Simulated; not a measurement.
# La2S2O2, r2SCAN: a self-consistent calculation at fixed positions

Program: an electronic-structure code (development build), plane waves with its own PAW datasets. The cell is a known structure type with other elements put in, then strained and with its atoms displaced. It was generated, and needn't be a real material.

## Input

Lengths are in Å, energies in eV and positions fractional. Keys for the starting density, mixing and convergence are left out.

```yaml
crystal:
  lattice:
    - [3.959625, -0.017568, 0.024787]
    - [-0.017568, 4.025105, -0.04797]
    - [0.044378, -0.085885, 7.133032]
  atoms:
    - { symbol: La, position: [0.241854, 0.252567, 0.190785] }
    - { symbol: La, position: [0.785209, 0.763426, 0.812754] }
    - { symbol: S, position: [0.253391, 0.237951, 0.62498] }
    - { symbol: S, position: [0.719079, 0.765668, 0.384163] }
    - { symbol: O, position: [0.774725, 0.250581, 0.995544] }
    - { symbol: O, position: [0.25226, 0.752369, 0.000764] }
kpoints:
  mp_grid: { grid: [5, 5, 3], shift: [0.5, 0.0, 0.0] }
magnetization:
  spin_polarized: false
scf:
  occupations: { method: fermi_dirac }
  lower_state_search: "off"
hamiltonian:
  pseudopotentials: { kind: paw }
  xc: r2scan
basis:
  ecutwfc: 500
```

## Result

- Free energy: -15487.9869 eV per cell, -2581.3312 eV per atom (its zero depends on the PAW datasets)
- Energy extrapolated to zero smearing: -15487.8900 eV per cell
- Valence electrons: 46
- k-points at the start of the run: 38
- Spin: not polarised

Electrons near each atom are the smooth valence density's integral over a sphere (radii in Å: La 1.40, S 1.32, O 0.95). The spheres may overlap, only waves up to 11 Å⁻¹ are summed, and the values aren't ionic charges.

| Atom | Electrons |
|---|---|
| La 1 | 8.21 |
| La 2 | 8.26 |
| S 3 | 5.16 |
| S 4 | 5.16 |
| O 5 | 5.70 |
| O 6 | 5.70 |

Long-wave Fourier components of the smooth valence density, as the integral over the cell of the density times exp(-iG·r), in electrons:

| h k l | d, Å | Re | Im |
|---|---|---|---|
| 0 0 1 | 7.131 | 10.6 | 0.29 |
| 0 1 0 | 4.024 | 1.15 | -0.01 |
| 1 0 0 | 3.959 | 1.51 | -0.25 |
| 0 0 2 | 3.566 | 2.99 | 0.38 |
| 0 1 -1 | 3.541 | 4.57 | -0.46 |
| 1 0 1 | 3.480 | -3.19 | 1.10 |
| 0 1 1 | 3.469 | -4.84 | 0.40 |
| 1 0 -1 | 3.444 | 6.54 | -1.26 |
| 1 -1 0 | 2.834 | 3.12 | 0.86 |
| 1 1 0 | 2.810 | -2.92 | -0.22 |
| 0 1 -2 | 2.701 | 8.33 | 0.07 |
| 1 0 2 | 2.666 | -8.73 | 0.38 |
| 1 -1 1 | 2.658 | -7.66 | 0.24 |
| 0 1 2 | 2.638 | -8.22 | 0.60 |

This state isn't known to be the ground state.
